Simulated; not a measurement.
# SrO6GeTe, a composed functional: a self-consistent calculation at fixed positions

Program: an electronic-structure code (development build), plane waves with its own PAW datasets. The cell matches entry 1522217 of the Crystallography Open Database, at 1.033 times its volume per atom.

## Input

Lengths are in Å, energies in eV and positions fractional. Keys for the starting density, mixing and convergence are left out.

```yaml
crystal:
  lattice:
    - [2.560202, 4.4344, 0.0]
    - [-2.560202, 4.4344, 0.0]
    - [0.0, 0.0, 5.46234]
  atoms:
    - { symbol: Sr, position: [0.0, 0.0, 0.0] }
    - { symbol: O, position: [0.38, 0.625, 0.3111] }
    - { symbol: O, position: [0.995, 0.38, 0.3111] }
    - { symbol: O, position: [0.625, 0.995, 0.3111] }
    - { symbol: O, position: [0.995, 0.625, 0.6889] }
    - { symbol: O, position: [0.625, 0.38, 0.6889] }
    - { symbol: O, position: [0.38, 0.995, 0.6889] }
    - { symbol: Ge, position: [0.6667, 0.6666, 0.5] }
    - { symbol: Te, position: [0.3333, 0.3334, 0.5] }
kpoints:
  mp_grid: { grid: [4, 4, 4], shift: [0.0, 0.0, 0.0] }
magnetization:
  spin_polarized: false
scf:
  occupations: { method: gaussian, width: 0.0166 }
  lower_state_search: "off"
hamiltonian:
  pseudopotentials: { kind: paw }
  xc: { exchange: { rpw86: 0.88, b88: 0.12 }, correlation: vwn5 }
basis:
  ecutwfc: 420
```

## Result

- Free energy: -18553.2737 eV per cell, -2061.4749 eV per atom (its zero depends on the PAW datasets)
- Energy extrapolated to zero smearing: -18553.2737 eV per cell
- Valence electrons: 76
- k-points at the start of the run: 24
- Spin: not polarised

Electrons near each atom are the smooth valence density's integral over a sphere (radii in Å: Sr 1.40, O 0.95, Ge 1.40, Te 1.40). The spheres may overlap, only waves up to 11 Å⁻¹ are summed, and the values aren't ionic charges.

| Atom | Electrons |
|---|---|
| Sr 1 | 7.99 |
| O 2 | 5.83 |
| O 3 | 5.83 |
| O 4 | 5.83 |
| O 5 | 5.83 |
| O 6 | 5.83 |
| O 7 | 5.83 |
| Ge 8 | 14.48 |
| Te 9 | 15.33 |

Long-wave Fourier components of the smooth valence density, as its integral over the cell times exp(-iG·r), in electrons:

| h k l | d, Å | Re | Im |
|---|---|---|---|
| 0 0 1 | 5.462 | -29.9 | 0.00 |
| 1 0 0 | 4.434 | -9.50 | 0.14 |
| 1 1 0 | 4.434 | -9.50 | -0.14 |
| 0 1 0 | 4.434 | -9.51 | 0.14 |
| 1 0 1 | 3.443 | 17.0 | -0.22 |
| 1 0 -1 | 3.443 | 17.0 | -0.22 |
| 1 1 1 | 3.443 | 17.0 | 0.22 |
| 1 1 -1 | 3.443 | 17.0 | 0.22 |
| 0 1 1 | 3.443 | 17.1 | -0.22 |
| 0 1 -1 | 3.443 | 17.1 | -0.22 |
| 0 0 2 | 2.731 | 3.24 | 0.00 |
| 2 1 0 | 2.560 | 9.02 | 0.00 |
| 1 2 0 | 2.560 | 9.02 | 0.00 |
| 1 -1 0 | 2.560 | 9.02 | 0.00 |

This state isn't known to be the ground state.
